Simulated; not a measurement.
# Cr8, PBE: a self-consistent calculation at fixed positions

Program: an electronic-structure code (development build), plane waves with its own PAW datasets. The cell is strained, with displaced atoms. It was generated, and needn't be a real material.

## Input

Lengths are in Å, energies in eV and positions fractional. Keys for the starting density, mixing and convergence are left out.

```yaml
crystal:
  lattice:
    - [4.273995, 2.466378, -0.040504]
    - [-2.842373, 4.920706, 0.038322]
    - [-0.048519, 0.007971, 4.531626]
  atoms:
    - { symbol: Cr, position: [0.16312, 0.237773, 0.256634] }
    - { symbol: Cr, position: [0.169655, 0.74962, 0.275058] }
    - { symbol: Cr, position: [0.66392, 0.987482, 0.277381] }
    - { symbol: Cr, position: [0.672212, 0.490775, 0.249757] }
    - { symbol: Cr, position: [0.332996, 0.507437, 0.761604] }
    - { symbol: Cr, position: [0.332113, 0.004469, 0.7604] }
    - { symbol: Cr, position: [0.818292, 0.238498, 0.736735] }
    - { symbol: Cr, position: [0.828679, 0.736709, 0.748319] }
kpoints:
  mp_grid: { grid: [4, 3, 4], shift: [0.5, 0.5, 0.5] }
magnetization:
  spin_polarized: false
scf:
  occupations: { method: fermi_dirac }
  lower_state_search: "off"
hamiltonian:
  pseudopotentials: { kind: paw }
  xc: pbe
basis:
  ecutwfc: 420
```

## Result

- Free energy: -27013.9020 eV per cell, -3376.7378 eV per atom (its zero depends on the PAW datasets)
- Energy extrapolated to zero smearing: -27013.5178 eV per cell
- Valence electrons: 112
- k-points at the start of the run: 24
- Spin: not polarised

Electrons near each atom are the smooth valence density's integral over a sphere (radii in Å: Cr 1.40). The spheres may overlap, only waves up to 11 Å⁻¹ are summed, and the values aren't ionic charges.

| Atom | Electrons |
|---|---|
| Cr 1 | 13.14 |
| Cr 2 | 13.17 |
| Cr 3 | 13.19 |
| Cr 4 | 13.16 |
| Cr 5 | 13.15 |
| Cr 6 | 13.17 |
| Cr 7 | 13.17 |
| Cr 8 | 13.17 |

Long-wave Fourier components of the smooth valence density, as its integral over the cell times exp(-iG·r), in electrons:

| h k l | d, Å | Re | Im |
|---|---|---|---|
| 0 1 0 | 5.682 | 0.78 | 0.51 |
| 1 0 0 | 4.934 | -0.99 | 0.75 |
| 0 0 1 | 4.531 | -3.76 | 0.23 |
| 1 -1 0 | 3.726 | -0.68 | -1.10 |
| 1 1 0 | 3.725 | 0.45 | -1.08 |
| 0 1 1 | 3.566 | -2.07 | -1.29 |
| 0 1 -1 | 3.519 | -1.85 | 0.15 |
| 1 0 -1 | 3.365 | -0.74 | -0.58 |
| 1 0 1 | 3.310 | -1.63 | -3.00 |
| 1 -1 -1 | 2.909 | 2.16 | -0.67 |
| 1 1 -1 | 2.882 | 1.17 | -1.83 |
| 1 1 1 | 2.872 | -2.36 | -1.14 |
| 1 -1 1 | 2.848 | 2.32 | -1.61 |
| 0 2 0 | 2.841 | 0.10 | -3.16 |

This state isn't known to be the ground state.
